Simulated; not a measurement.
# S2Au3Cs, a composed functional: a self-consistent calculation at fixed positions

Program: an electronic-structure code (development build), plane waves with its own PAW datasets. The cell is a known structure type with other elements put in, at an estimated volume, with no exact symmetry. It was generated, and needn't be a real material.

## Input

Lengths are in Å, energies in eV and positions fractional. Keys for the starting density, mixing and convergence are left out.

```yaml
crystal:
  lattice:
    - [6.51092494, 0.13222856, -0.09476765]
    - [-3.14094903, 5.50803335, 0.06451868]
    - [-0.07774854, 0.01623222, 5.35390393]
  atoms:
    - { symbol: S, position: [0.664552, 0.327268, 0.298532] }
    - { symbol: S, position: [0.318168, 0.642025, 0.712282] }
    - { symbol: Au, position: [0.493705, 0.99871, 0.0047] }
    - { symbol: Au, position: [0.995488, 0.49657, 0.011235] }
    - { symbol: Au, position: [0.528194, 0.495916, 0.006867] }
    - { symbol: Cs, position: [0.005352, 0.989432, 0.488169] }
kpoints:
  mp_grid: { grid: [3, 3, 4], shift: [0.5, 0.0, 0.5] }
magnetization:
  spin_polarized: false
scf:
  occupations: { method: gaussian, width: 0.0102 }
  lower_state_search: "off"
hamiltonian:
  pseudopotentials: { kind: paw }
  xc:
    exchange: { pbe: { weight: 1.0, kappa: 0.803, mu: 0.1839 } }
    correlation: pbesol
basis:
  ecutwfc: 420
```

## Result

- Free energy: -46767.4739 eV per cell, -7794.5790 eV per atom (its zero depends on the PAW datasets)
- Energy extrapolated to zero smearing: -46767.4739 eV per cell
- Valence electrons: 78
- k-points at the start of the run: 18
- Spin: not polarised

Electrons near each atom are the smooth valence density's integral over a sphere (radii in Å: S 1.32, Au 1.40, Cs 1.40). The spheres may overlap, only waves up to 11 Å⁻¹ are summed, and the values aren't ionic charges.

| Atom | Electrons |
|---|---|
| S 1 | 5.41 |
| S 2 | 5.23 |
| Au 3 | 17.75 |
| Au 4 | 17.76 |
| Au 5 | 17.87 |
| Cs 6 | 6.67 |

Long-wave Fourier components of the smooth valence density, as the integral over the cell of the density times exp(-iG·r), in electrons:

| h k l | d, Å | Re | Im |
|---|---|---|---|
| 1 0 0 | 5.720 | -14.4 | 2.24 |
| 0 1 0 | 5.571 | -15.4 | -0.71 |
| 1 -1 0 | 5.520 | -15.1 | -4.32 |
| 0 0 1 | 5.352 | 39.8 | -2.67 |
| 1 0 -1 | 3.952 | -24.0 | 2.35 |
| 1 -1 -1 | 3.898 | -11.6 | -3.47 |
| 0 1 1 | 3.873 | -23.1 | -0.30 |
| 1 0 1 | 3.866 | -11.1 | 2.32 |
| 0 1 -1 | 3.846 | -11.6 | -0.80 |
| 1 -1 1 | 3.789 | -23.5 | -2.06 |
| 1 1 0 | 3.284 | -3.43 | -2.13 |
| 2 -1 0 | 3.252 | -2.42 | 4.71 |
| 1 -2 0 | 3.170 | -3.20 | 0.99 |
| 2 0 0 | 2.860 | 32.9 | -2.82 |

This state isn't known to be the ground state.
